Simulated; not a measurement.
# P6Sr6, revPBE: a self-consistent calculation at fixed positions

Program: an electronic-structure code (development build), plane waves with its own PAW datasets. The cell is a crystal's, with a point defect. It was generated, and needn't be a real material.

## Input

Lengths are in Å, energies in eV and positions fractional. Keys for the starting density, mixing and convergence are left out.

```yaml
crystal:
  lattice:
    - [4.014484, 6.987635, -0.018612]
    - [-4.010006, 6.985049, 0.003104]
    - [-0.01629, -0.006716, 6.065169]
  atoms:
    - { symbol: P, position: [0.333868, 0.331459, 0.179952] }
    - { symbol: Sr, position: [0.3356, 0.331625, 0.8045] }
    - { symbol: P, position: [0.664673, 0.672163, 0.194619] }
    - { symbol: P, position: [0.663369, 0.667614, 0.809588] }
    - { symbol: P, position: [0.003165, 0.001799, 0.305812] }
    - { symbol: P, position: [0.007913, 0.997608, 0.690934] }
    - { symbol: Sr, position: [0.297948, 0.689635, 0.003604] }
    - { symbol: Sr, position: [0.6913, 0.011313, 0.001887] }
    - { symbol: Sr, position: [0.999505, 0.299318, 0.994385] }
    - { symbol: Sr, position: [0.635225, 0.370321, 0.495345] }
    - { symbol: Sr, position: [0.363585, 0.998664, 0.491082] }
    - { symbol: P, position: [0.99038, 0.635631, 0.492606] }
kpoints:
  mp_grid: { grid: [3, 3, 3], shift: [0.0, 0.5, 0.5] }
magnetization:
  spin_polarized: false
scf:
  occupations: { method: fermi_dirac, width: 0.0158 }
  lower_state_search: "off"
hamiltonian:
  pseudopotentials: { kind: paw }
  xc: revpbe
basis:
  ecutwfc: 420
```

## Result

- Free energy: -25844.3063 eV per cell, -2153.6922 eV per atom (its zero depends on the PAW datasets)
- Energy extrapolated to zero smearing: -25844.3022 eV per cell
- Valence electrons: 90
- k-points at the start of the run: 14
- Spin: not polarised

Electrons near each atom are the smooth valence density's integral over a sphere (radii in Å: P 1.39, Sr 1.40). The spheres may overlap, only waves up to 11 Å⁻¹ are summed, and the values aren't ionic charges.

| Atom | Electrons |
|---|---|
| P 1 | 4.74 |
| Sr 2 | 8.53 |
| P 3 | 4.43 |
| P 4 | 4.40 |
| P 5 | 4.45 |
| P 6 | 4.42 |
| Sr 7 | 8.11 |
| Sr 8 | 8.11 |
| Sr 9 | 8.10 |
| Sr 10 | 8.06 |
| Sr 11 | 8.07 |
| P 12 | 3.88 |

Long-wave Fourier components of the smooth valence density, as its integral over the cell times exp(-iG·r), in electrons:

| h k l | d, Å | Re | Im |
|---|---|---|---|
| 1 1 0 | 6.986 | 1.18 | 0.31 |
| 1 0 0 | 6.960 | -6.12 | -3.83 |
| 0 1 0 | 6.957 | 0.70 | -7.15 |
| 0 0 1 | 6.065 | 8.37 | 2.78 |
| 1 0 -1 | 4.586 | -0.44 | -0.30 |
| 1 1 -1 | 4.585 | -0.02 | 6.47 |
| 0 1 1 | 4.580 | 0.08 | -1.50 |
| 1 1 1 | 4.575 | -5.42 | 3.36 |
| 0 1 -1 | 4.564 | -6.19 | 2.52 |
| 1 0 1 | 4.560 | 5.08 | -2.58 |
| 2 1 0 | 4.029 | 5.97 | -3.36 |
| 1 2 0 | 4.027 | 3.25 | 2.94 |
| 1 -1 0 | 4.012 | 5.13 | 2.24 |
| 2 2 0 | 3.493 | -0.79 | 0.40 |

This state isn't known to be the ground state.
